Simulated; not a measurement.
# COH2, r2SCAN: a self-consistent calculation at fixed positions

Program: an electronic-structure code (development build), plane waves with its own PAW datasets. The system is an isolated atom, molecule or cluster in a periodic box.

## Input

Lengths are in Å, energies in eV and positions fractional. Keys for the starting density, mixing and convergence are left out.

```yaml
crystal:
  lattice:
    - [9.044369, 0.0, 0.0]
    - [0.0, 8.112976, 0.0]
    - [0.0, 0.0, 9.180232]
  atoms:
    - { symbol: C, position: [0.482845057, 0.499664704, 0.513562814] }
    - { symbol: O, position: [0.423938167, 0.455035864, 0.402135258] }
    - { symbol: H, position: [0.591823908, 0.501602851, 0.525527326] }
    - { symbol: H, position: [0.408176092, 0.544964136, 0.597864742] }
kpoints:
  mp_grid: { grid: [1, 1, 1], shift: [0.0, 0.0, 0.0] }
magnetization:
  spin_polarized: false
scf:
  occupations: { method: fermi_dirac, width: 0.0548 }
  lower_state_search: "off"
hamiltonian:
  pseudopotentials: { kind: paw }
  xc: r2scan
basis:
  ecutwfc: 500
```

## Result

- Free energy: -850.3759 eV per cell, -212.5940 eV per atom (its zero depends on the PAW datasets)
- Energy extrapolated to zero smearing: -850.3759 eV per cell
- Valence electrons: 12
- k-points at the start of the run: 1
- Spin: not polarised

Electrons near each atom are the smooth valence density's integral over a sphere (radii in Å: C 1.06, O 0.95, H 0.66). The spheres may overlap, only waves up to 11 Å⁻¹ are summed, and the values aren't ionic charges.

| Atom | Electrons |
|---|---|
| C 1 | 5.18 |
| O 2 | 5.94 |
| H 3 | 1.02 |
| H 4 | 0.89 |

Long-wave Fourier components of the smooth valence density, as its integral over the cell times exp(-iG·r), in electrons:

| h k l | d, Å | Re | Im |
|---|---|---|---|
| 0 0 1 | 9.180 | -10.1 | -2.55 |
| 1 0 0 | 9.044 | -10.4 | -3.19 |
| 0 1 0 | 8.113 | -11.0 | -1.43 |
| 1 0 1 | 6.443 | 7.50 | 4.65 |
| 1 0 -1 | 6.443 | 10.2 | 0.32 |
| 0 1 1 | 6.079 | 8.23 | 3.43 |
| 0 1 -1 | 6.079 | 10.4 | -1.20 |
| 1 1 0 | 6.039 | 8.99 | 4.13 |
| 1 -1 0 | 6.039 | 10.2 | 1.67 |
| 1 1 1 | 5.045 | -5.52 | -4.69 |
| 1 1 -1 | 5.045 | -9.82 | -1.73 |
| 1 -1 1 | 5.045 | -8.35 | -3.74 |
| 1 -1 -1 | 5.045 | -8.93 | 1.14 |
| 0 0 2 | 4.590 | 5.71 | 3.56 |

This state isn't known to be the ground state.
